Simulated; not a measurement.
# I2C6N2H4, a composed functional: a self-consistent calculation at fixed positions

Program: an electronic-structure code (development build), plane waves with its own PAW datasets. The cell is strained, with displaced atoms. It was generated, and needn't be a real material.

## Input

Lengths are in Å, energies in eV and positions fractional. Keys for the starting density, mixing and convergence are left out.

```yaml
crystal:
  lattice:
    - [4.165564, 0.032903, -0.046963]
    - [-0.367829, 7.182934, -0.043983]
    - [-1.391083, -3.1406, 6.845779]
  atoms:
    - { symbol: I, position: [0.844492, 0.291865, 0.68423] }
    - { symbol: I, position: [0.18982, 0.705215, 0.336995] }
    - { symbol: C, position: [0.951623, 0.436582, 0.533244] }
    - { symbol: C, position: [0.023638, 0.556524, 0.446058] }
    - { symbol: "N", position: [0.627768, 0.092437, 0.897671] }
    - { symbol: "N", position: [0.40099, 0.922862, 0.123956] }
    - { symbol: C, position: [0.611767, 0.892204, 0.848698] }
    - { symbol: C, position: [0.397594, 0.112219, 0.165487] }
    - { symbol: H, position: [0.687806, 0.768356, 0.727999] }
    - { symbol: H, position: [0.320439, 0.216747, 0.26975] }
    - { symbol: C, position: [0.510035, 0.809044, 0.964511] }
    - { symbol: C, position: [0.509828, 0.189605, 0.027947] }
    - { symbol: H, position: [0.503069, 0.658213, 0.910278] }
    - { symbol: H, position: [0.528163, 0.345861, 0.072982] }
kpoints:
  mp_grid: { grid: [5, 3, 3], shift: [0.5, 0.0, 0.5] }
magnetization:
  spin_polarized: false
scf:
  occupations: { method: fermi_dirac }
  lower_state_search: "off"
hamiltonian:
  pseudopotentials: { kind: paw }
  xc: { exchange: { pbe: 0.58, rpbe: 0.42 }, correlation: pbe }
basis:
  ecutwfc: 420
```

## Result

- Free energy: -17367.8018 eV per cell, -1240.5573 eV per atom (its zero depends on the PAW datasets)
- Energy extrapolated to zero smearing: -17367.8018 eV per cell
- Valence electrons: 72
- k-points at the start of the run: 23
- Spin: not polarised

Electrons near each atom are the smooth valence density's integral over a sphere (radii in Å: I 1.40, C 1.06, N 1.02, H 0.66). The spheres may overlap, only waves up to 11 Å⁻¹ are summed, and the values aren't ionic charges.

| Atom | Electrons |
|---|---|
| I 1 | 15.23 |
| I 2 | 15.45 |
| C 3 | 4.16 |
| C 4 | 4.35 |
| N 5 | 5.83 |
| N 6 | 5.60 |
| C 7 | 4.92 |
| C 8 | 4.99 |
| H 9 | 0.86 |
| H 10 | 1.04 |
| C 11 | 5.01 |
| C 12 | 5.27 |
| H 13 | 1.02 |
| H 14 | 0.97 |

Long-wave Fourier components of the smooth valence density, as the integral over the cell of the density times exp(-iG·r), in electrons:

| h k l | d, Å | Re | Im |
|---|---|---|---|
| 0 0 1 | 6.809 | -1.71 | 0.08 |
| 0 1 0 | 6.513 | 0.52 | -0.61 |
| 0 1 -1 | 6.191 | -1.04 | -1.57 |
| 1 0 0 | 4.048 | -1.29 | 0.40 |
| 0 1 1 | 3.946 | 34.8 | -1.82 |
| 1 0 -1 | 3.901 | 2.70 | 0.07 |
| 0 1 -2 | 3.733 | 21.2 | 3.15 |
| 1 -1 0 | 3.670 | -36.8 | 2.66 |
| 0 2 -1 | 3.586 | 16.4 | 2.13 |
| 1 1 -1 | 3.523 | -21.0 | 0.82 |
| 0 0 2 | 3.404 | -5.16 | 2.63 |
| 1 -1 1 | 3.268 | -4.31 | 0.63 |
| 0 2 0 | 3.256 | -16.0 | -0.65 |
| 1 1 0 | 3.245 | 1.89 | -1.35 |

This state isn't known to be the ground state.
